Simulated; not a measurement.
# AsCd, r2SCAN: a self-consistent calculation at fixed positions

Program: an electronic-structure code (development build), plane waves with its own PAW datasets. The system is an isolated atom, molecule or cluster in a periodic box.

## Input

Lengths are in Å, energies in eV and positions fractional. Keys for the starting density, mixing and convergence are left out.

```yaml
crystal:
  lattice:
    - [11.371364, 0.0, 0.0]
    - [0.0, 9.105915, 0.0]
    - [0.0, 0.0, 11.183151]
  atoms:
    - { symbol: As, position: [0.304723, 0.977625, 0.592114] }
    - { symbol: Cd, position: [0.069357, 0.981718, 0.371417] }
kpoints:
  mp_grid: { grid: [1, 1, 1], shift: [0.0, 0.0, 0.0] }
magnetization:
  spin_polarized: false
scf:
  occupations: { method: fermi_dirac }
  lower_state_search: "off"
hamiltonian:
  pseudopotentials: { kind: paw }
  xc: r2scan
basis:
  ecutwfc: 500
```

## Result

- Free energy: -13127.3316 eV per cell, -6563.6658 eV per atom (its zero depends on the PAW datasets)
- Energy extrapolated to zero smearing: -13127.1288 eV per cell
- Valence electrons: 35
- k-points at the start of the run: 1
- Spin: not polarised

Electrons near each atom are the smooth valence density's integral over a sphere (radii in Å: As 1.40, Cd 1.40). The spheres may overlap, only waves up to 11 Å⁻¹ are summed, and the values aren't ionic charges.

| Atom | Electrons |
|---|---|
| As 1 | 13.46 |
| Cd 2 | 18.55 |

Long-wave Fourier components of the smooth valence density, as its integral over the cell times exp(-iG·r), in electrons:

| h k l | d, Å | Re | Im |
|---|---|---|---|
| 1 0 0 | 11.371 | 12.5 | -21.9 |
| 0 0 1 | 11.183 | -25.5 | -5.94 |
| 0 1 0 | 9.106 | 32.9 | 4.16 |
| 1 0 1 | 7.973 | -6.15 | 1.77 |
| 1 0 -1 | 7.973 | -9.25 | 31.3 |
| 1 1 0 | 7.108 | 14.6 | -19.3 |
| 1 -1 0 | 7.108 | 9.22 | -21.8 |
| 0 1 1 | 7.061 | -23.5 | -8.78 |
| 0 1 -1 | 7.061 | -24.4 | 2.64 |
| 1 1 1 | 5.999 | -6.34 | 1.17 |
| 1 1 -1 | 5.999 | -12.5 | 28.5 |
| 1 -1 1 | 5.999 | -5.56 | 2.00 |
| 1 -1 -1 | 5.999 | -5.00 | 30.6 |
| 2 0 0 | 5.686 | 1.12 | -5.13 |

This state isn't known to be the ground state.
